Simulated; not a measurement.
# ErS2Tl, PBE: a self-consistent calculation at fixed positions

Program: an electronic-structure code (development build), plane waves with its own PAW datasets. The cell is strained, with displaced atoms. It was generated, and needn't be a real material.

## Input

Lengths are in Å, energies in eV and positions fractional. Keys for the starting density, mixing and convergence are left out.

```yaml
crystal:
  lattice:
    - [1.970176, 3.416309, -0.011438]
    - [-1.96724, 3.414614, -0.007061]
    - [-0.009244, -2.297143, 7.436552]
  atoms:
    - { symbol: Er, position: [0.994013, 0.021098, 0.997685] }
    - { symbol: S, position: [0.320061, 0.219751, 0.806178] }
    - { symbol: S, position: [0.750377, 0.668194, 0.192635] }
    - { symbol: Tl, position: [0.465351, 0.517806, 0.480073] }
kpoints:
  mp_grid: { grid: [5, 5, 3], shift: [0.0, 0.5, 0.0] }
magnetization:
  spin_polarized: true
scf:
  occupations: { method: cold, width: 0.0122 }
hamiltonian:
  pseudopotentials: { kind: paw }
  xc: pbe
basis:
  ecutwfc: 420
```

## Result

- Free energy: -25340.6729 eV per cell, -6335.1682 eV per atom (its zero depends on the PAW datasets)
- Energy extrapolated to zero smearing: -25340.6729 eV per cell
- Valence electrons: 47
- k-points at the start of the run: 38
- Spin: collinear
- Total spin moment of the cell: about 3.0 μB

Electrons near each atom are the smooth valence density's integral over a sphere (radii in Å: Er 1.40, S 1.32, Tl 1.40). The spheres may overlap, only waves up to 11 Å⁻¹ are summed, and the values aren't ionic charges. The spin moments are the program's own, from other spheres that don't overlap.

| Atom | Electrons | Spin moment, μB |
|---|---|---|
| Er 1 | 20.01 | 2.78 |
| S 2 | 5.40 | 0.05 |
| S 3 | 5.42 | 0.04 |
| Tl 4 | 11.17 | 0.01 |

Long-wave Fourier components of the smooth valence density, as its integral over the cell times exp(-iG·r), in electrons:

| h k l | d, Å | Re | Im |
|---|---|---|---|
| 0 0 1 | 7.430 | 12.5 | -1.10 |
| 0 0 2 | 3.715 | 18.9 | 2.50 |
| 1 1 -1 | 3.379 | 7.76 | -1.54 |
| 1 0 0 | 3.371 | 6.47 | -0.75 |
| 0 1 0 | 3.370 | 6.60 | -1.59 |
| 1 0 -1 | 3.267 | 16.8 | 2.42 |
| 0 1 -1 | 3.261 | 16.7 | -6.07 |
| 1 1 0 | 3.261 | 17.0 | -1.40 |
| 1 1 -2 | 2.919 | 25.5 | -2.10 |
| 0 1 1 | 2.908 | 24.8 | -0.03 |
| 1 0 1 | 2.904 | 24.5 | 2.04 |
| 1 0 -2 | 2.716 | 5.22 | 0.82 |
| 0 1 -2 | 2.710 | 5.33 | -0.83 |
| 1 1 1 | 2.704 | 4.45 | -2.90 |

This state isn't known to be the ground state. An open f shell has many self-consistent states, and a run often ends in a higher one.
